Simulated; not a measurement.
# Se4InP, a composed functional: a self-consistent calculation at fixed positions

Program: an electronic-structure code (development build), plane waves with its own PAW datasets. The cell is a known structure type with other elements put in, then strained and with its atoms displaced. It was generated, and needn't be a real material.

## Input

Lengths are in Å, energies in eV and positions fractional. Keys for the starting density, mixing and convergence are left out.

```yaml
crystal:
  lattice:
    - [0.032936, 5.952291, 0.031416]
    - [5.865361, 0.032936, -0.036436]
    - [2.978495, 2.96731, -4.730964]
  atoms:
    - { symbol: Se, position: [0.355726, 0.414051, 0.712206] }
    - { symbol: Se, position: [0.533903, 0.150946, 0.233347] }
    - { symbol: Se, position: [0.914987, 0.810402, 0.732151] }
    - { symbol: Se, position: [0.206287, 0.612691, 0.264459] }
    - { symbol: In, position: [0.012016, 0.992821, 0.988807] }
    - { symbol: P, position: [0.236199, 0.768054, 0.473332] }
kpoints:
  mp_grid: { grid: [4, 4, 4], shift: [0.0, 0.0, 0.0] }
magnetization:
  spin_polarized: false
scf:
  occupations: { method: fermi_dirac }
  lower_state_search: "off"
hamiltonian:
  pseudopotentials: { kind: paw }
  xc: { exchange: rpw86, correlation: pbe }
basis:
  ecutwfc: 420
```

## Result

- Free energy: -28424.6607 eV per cell, -4737.4434 eV per atom (its zero depends on the PAW datasets)
- Energy extrapolated to zero smearing: -28424.6602 eV per cell
- Valence electrons: 82
- k-points at the start of the run: 36
- Spin: not polarised

Electrons near each atom are the smooth valence density's integral over a sphere (radii in Å: Se 1.40, In 1.40, P 1.39). The spheres may overlap, only waves up to 11 Å⁻¹ are summed, and the values aren't ionic charges.

| Atom | Electrons |
|---|---|
| Se 1 | 15.15 |
| Se 2 | 15.03 |
| Se 3 | 15.39 |
| Se 4 | 15.28 |
| In 5 | 11.47 |
| P 6 | 5.87 |

Long-wave Fourier components of the smooth valence density, as its integral over the cell times exp(-iG·r), in electrons:

| h k l | d, Å | Re | Im |
|---|---|---|---|
| 1 0 0 | 5.062 | 4.16 | -18.2 |
| 1 0 1 | 5.013 | 1.67 | 19.5 |
| 0 1 1 | 5.012 | 6.33 | -7.87 |
| 0 1 0 | 4.956 | 1.50 | 7.10 |
| 0 0 1 | 4.728 | 2.30 | -0.09 |
| 1 1 1 | 4.201 | 3.74 | -5.00 |
| 1 -1 0 | 4.154 | 8.49 | -6.44 |
| 1 -1 -1 | 3.146 | 4.48 | -39.5 |
| 1 1 2 | 3.143 | 17.5 | -37.7 |
| 1 1 0 | 3.138 | 9.58 | 42.3 |
| 1 -1 1 | 3.096 | 7.58 | 35.1 |
| 2 0 1 | 2.976 | -18.8 | -1.47 |
| 0 2 1 | 2.932 | -29.2 | -3.11 |
| 1 0 -1 | 2.798 | 11.4 | -7.23 |

This state isn't known to be the ground state.
